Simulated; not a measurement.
# Pd4Si4Th2, PBE: a self-consistent calculation at fixed positions

Program: an electronic-structure code (development build), plane waves with its own PAW datasets. The cell is strained, with displaced atoms. It was generated, and needn't be a real material.

## Input

Lengths are in Å, energies in eV and positions fractional. Keys for the starting density, mixing and convergence are left out.

```yaml
crystal:
  lattice:
    - [-2.088102, 2.116554, 4.987098]
    - [4.191969, 0.028395, -0.005331]
    - [2.144892, 6.314297, -4.948201]
  atoms:
    - { symbol: Pd, position: [0.123326, 0.255779, 0.623221] }
    - { symbol: Pd, position: [0.622977, 0.244124, 0.124821] }
    - { symbol: Pd, position: [0.366129, 0.752959, 0.874572] }
    - { symbol: Pd, position: [0.87118, 0.753438, 0.377215] }
    - { symbol: Si, position: [0.063125, 0.374662, 0.314387] }
    - { symbol: Si, position: [0.564811, 0.377295, 0.812014] }
    - { symbol: Si, position: [0.432715, 0.627736, 0.190936] }
    - { symbol: Si, position: [0.929203, 0.619052, 0.684253] }
    - { symbol: Th, position: [0.999398, 0.006863, 0.995913] }
    - { symbol: Th, position: [0.497682, 0.996251, 0.501998] }
kpoints:
  mp_grid: { grid: [4, 5, 3], shift: [0.0, 0.5, 0.0] }
magnetization:
  spin_polarized: false
scf:
  occupations: { method: fermi_dirac }
  lower_state_search: "off"
hamiltonian:
  pseudopotentials: { kind: paw }
  xc: pbe
basis:
  ecutwfc: 420
```

## Result

- Free energy: -56911.3131 eV per cell, -5691.1313 eV per atom (its zero depends on the PAW datasets)
- Energy extrapolated to zero smearing: -56911.2435 eV per cell
- Valence electrons: 112
- k-points at the start of the run: 31
- Spin: not polarised

Electrons near each atom are the smooth valence density's integral over a sphere (radii in Å: Pd 1.40, Si 1.40, Th 1.40). The spheres may overlap, only waves up to 11 Å⁻¹ are summed, and the values aren't ionic charges.

| Atom | Electrons |
|---|---|
| Pd 1 | 17.63 |
| Pd 2 | 17.60 |
| Pd 3 | 17.60 |
| Pd 4 | 17.63 |
| Si 5 | 3.72 |
| Si 6 | 3.70 |
| Si 7 | 3.70 |
| Si 8 | 3.76 |
| Th 9 | 8.50 |
| Th 10 | 8.51 |

Long-wave Fourier components of the smooth valence density, as its integral over the cell times exp(-iG·r), in electrons:

| h k l | d, Å | Re | Im |
|---|---|---|---|
| 0 0 1 | 7.736 | -0.49 | 0.43 |
| 1 0 0 | 5.236 | 0.31 | -0.36 |
| 1 0 -1 | 4.974 | -45.2 | -1.51 |
| 1 0 1 | 3.894 | 6.61 | 0.13 |
| 0 0 2 | 3.868 | 6.91 | 0.18 |
| 1 -1 -1 | 3.866 | 4.51 | 0.01 |
| 0 1 0 | 3.859 | 6.75 | -0.11 |
| 0 1 1 | 3.709 | 0.56 | -1.01 |
| 1 -1 0 | 3.674 | -1.00 | 0.71 |
| 1 0 -2 | 3.586 | 0.27 | -0.62 |
| 1 -1 -2 | 3.277 | -0.33 | -0.69 |
| 0 1 -1 | 3.244 | 0.86 | 0.20 |
| 0 1 2 | 2.993 | -34.8 | 0.45 |
| 1 -1 1 | 2.952 | -34.7 | -1.43 |

This state isn't known to be the ground state.
